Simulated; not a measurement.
# F4S8, PBEsol: a self-consistent calculation at fixed positions

Program: an electronic-structure code (development build), plane waves with its own PAW datasets. The cell is a known structure type with other elements put in, at an estimated volume, with no exact symmetry. It was generated, and needn't be a real material.

## Input

Lengths are in Å, energies in eV and positions fractional. Keys for the starting density, mixing and convergence are left out.

```yaml
crystal:
  lattice:
    - [5.33760784, 0.00330343, 0.01919601]
    - [0.00183779, 2.99087739, -0.00582066]
    - [0.04299348, -0.02342732, 12.13045399]
  atoms:
    - { symbol: F, position: [0.539919, 0.937763, 0.99435] }
    - { symbol: F, position: [0.426232, 0.469681, 0.488654] }
    - { symbol: F, position: [0.887061, 0.437864, 0.009225] }
    - { symbol: F, position: [0.092824, 0.981613, 0.518222] }
    - { symbol: S, position: [0.28174, 0.464651, 0.12012] }
    - { symbol: S, position: [0.701803, 0.96135, 0.580194] }
    - { symbol: S, position: [0.375511, 0.05392, 0.33214] }
    - { symbol: S, position: [0.619751, 0.478276, 0.847825] }
    - { symbol: S, position: [0.827889, 0.450126, 0.412155] }
    - { symbol: S, position: [0.157285, 0.973861, 0.885489] }
    - { symbol: S, position: [0.832273, 0.998053, 0.144555] }
    - { symbol: S, position: [0.222114, 0.62781, 0.64109] }
kpoints:
  mp_grid: { grid: [4, 6, 2], shift: [0.5, 0.0, 0.0] }
magnetization:
  spin_polarized: false
scf:
  occupations: { method: fermi_dirac, width: 0.0578 }
  lower_state_search: "off"
hamiltonian:
  pseudopotentials: { kind: paw }
  xc: pbesol
basis:
  ecutwfc: 420
```

## Result

- Free energy: -10260.2410 eV per cell, -855.0201 eV per atom (its zero depends on the PAW datasets)
- Energy extrapolated to zero smearing: -10260.1749 eV per cell
- Valence electrons: 76
- k-points at the start of the run: 24
- Spin: not polarised

Electrons near each atom are the smooth valence density's integral over a sphere (radii in Å: F 0.96, S 1.32). The spheres may overlap, only waves up to 11 Å⁻¹ are summed, and the values aren't ionic charges.

| Atom | Electrons |
|---|---|
| F 1 | 6.55 |
| F 2 | 6.60 |
| F 3 | 6.56 |
| F 4 | 6.62 |
| S 5 | 4.74 |
| S 6 | 4.85 |
| S 7 | 4.75 |
| S 8 | 4.71 |
| S 9 | 4.85 |
| S 10 | 4.73 |
| S 11 | 4.75 |
| S 12 | 4.87 |

Long-wave Fourier components of the smooth valence density, as its integral over the cell times exp(-iG·r), in electrons:

| h k l | d, Å | Re | Im |
|---|---|---|---|
| 0 0 1 | 12.130 | -0.94 | -0.62 |
| 0 0 2 | 6.065 | 25.3 | -1.29 |
| 1 0 0 | 5.338 | -2.88 | -1.15 |
| 1 0 1 | 4.898 | 1.16 | 7.55 |
| 1 0 -1 | 4.873 | -0.87 | 7.55 |
| 0 0 3 | 4.043 | -3.76 | 1.80 |
| 1 0 2 | 4.021 | -0.76 | -2.11 |
| 1 0 -2 | 3.993 | 1.31 | 7.32 |
| 1 0 3 | 3.234 | 0.45 | 4.93 |
| 1 0 -3 | 3.212 | -4.22 | 5.11 |
| 0 0 4 | 3.033 | 5.78 | -2.75 |
| 0 1 0 | 2.991 | 0.76 | -0.11 |
| 0 1 -1 | 2.906 | 3.28 | -0.30 |
| 0 1 1 | 2.901 | -3.25 | -0.40 |

This state isn't known to be the ground state.
